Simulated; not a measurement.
# Sm9Rh6, PBE: a self-consistent calculation at fixed positions

Program: an electronic-structure code (development build), plane waves with its own PAW datasets. The cell is strained, with displaced atoms. It was generated, and needn't be a real material.

## Input

Lengths are in Å, energies in eV and positions fractional. Keys for the starting density, mixing and convergence are left out.

```yaml
crystal:
  lattice:
    - [4.251783, 2.248694, 5.212615]
    - [-4.500204, 2.120224, 5.467385]
    - [-0.235469, -4.894125, 5.579476]
  atoms:
    - { symbol: Sm, position: [0.330864, 0.829265, 0.105863] }
    - { symbol: Sm, position: [0.102937, 0.335129, 0.840147] }
    - { symbol: Sm, position: [0.845827, 0.100518, 0.327755] }
    - { symbol: Sm, position: [0.677218, 0.152443, 0.889019] }
    - { symbol: Sm, position: [0.895942, 0.670585, 0.154741] }
    - { symbol: Sm, position: [0.17629, 0.901082, 0.65387] }
    - { symbol: Sm, position: [0.293951, 0.301728, 0.293531] }
    - { symbol: Sm, position: [0.697008, 0.709264, 0.710454] }
    - { symbol: Rh, position: [0.669971, 0.468843, 0.081661] }
    - { symbol: Rh, position: [0.08476, 0.659282, 0.440314] }
    - { symbol: Rh, position: [0.442601, 0.094782, 0.658091] }
    - { symbol: Rh, position: [0.339403, 0.53606, 0.914855] }
    - { symbol: Rh, position: [0.904608, 0.340177, 0.53826] }
    - { symbol: Rh, position: [0.549059, 0.908981, 0.338139] }
    - { symbol: Sm, position: [0.478124, 0.504976, 0.500816] }
kpoints:
  mp_grid: { grid: [3, 3, 3], shift: [0.0, 0.5, 0.5] }
magnetization:
  spin_polarized: false
scf:
  occupations: { method: fermi_dirac }
  lower_state_search: "off"
hamiltonian:
  pseudopotentials: { kind: paw }
  xc: pbe
basis:
  ecutwfc: 420
```

## Result

- Free energy: -112586.8109 eV per cell, -7505.7874 eV per atom (its zero depends on the PAW datasets)
- Energy extrapolated to zero smearing: -112583.6480 eV per cell
- Valence electrons: 246
- k-points at the start of the run: 14
- Spin: not polarised

Electrons near each atom are the smooth valence density's integral over a sphere (radii in Å: Sm 1.40, Rh 1.40). The spheres may overlap, only waves up to 11 Å⁻¹ are summed, and the values aren't ionic charges.

| Atom | Electrons |
|---|---|
| Sm 1 | 13.89 |
| Sm 2 | 13.84 |
| Sm 3 | 13.82 |
| Sm 4 | 13.83 |
| Sm 5 | 13.87 |
| Sm 6 | 13.87 |
| Sm 7 | 13.95 |
| Sm 8 | 13.94 |
| Rh 9 | 16.39 |
| Rh 10 | 16.43 |
| Rh 11 | 16.39 |
| Rh 12 | 16.41 |
| Rh 13 | 16.37 |
| Rh 14 | 16.36 |
| Sm 15 | 13.95 |

Long-wave Fourier components of the smooth valence density, as its integral over the cell times exp(-iG·r), in electrons:

| h k l | d, Å | Re | Im |
|---|---|---|---|
| 0 1 0 | 6.725 | -19.5 | 1.82 |
| 0 0 1 | 6.636 | -17.8 | -1.96 |
| 1 0 0 | 6.617 | -17.6 | -2.15 |
| 0 1 1 | 5.761 | -1.67 | 2.83 |
| 1 1 1 | 5.404 | 19.2 | -0.85 |
| 1 0 1 | 5.403 | -1.65 | -0.06 |
| 1 1 0 | 5.163 | -4.22 | -0.81 |
| 1 -1 0 | 4.369 | -20.2 | 4.00 |
| 1 0 -1 | 4.195 | -20.1 | 6.85 |
| 0 1 -1 | 4.099 | -26.9 | 0.41 |
| 1 -1 -1 | 3.735 | 6.61 | -0.17 |
| 1 1 2 | 3.618 | -2.77 | -2.30 |
| 1 2 1 | 3.570 | 3.24 | 4.48 |
| 1 -1 1 | 3.569 | 8.16 | 1.48 |

This state isn't known to be the ground state.
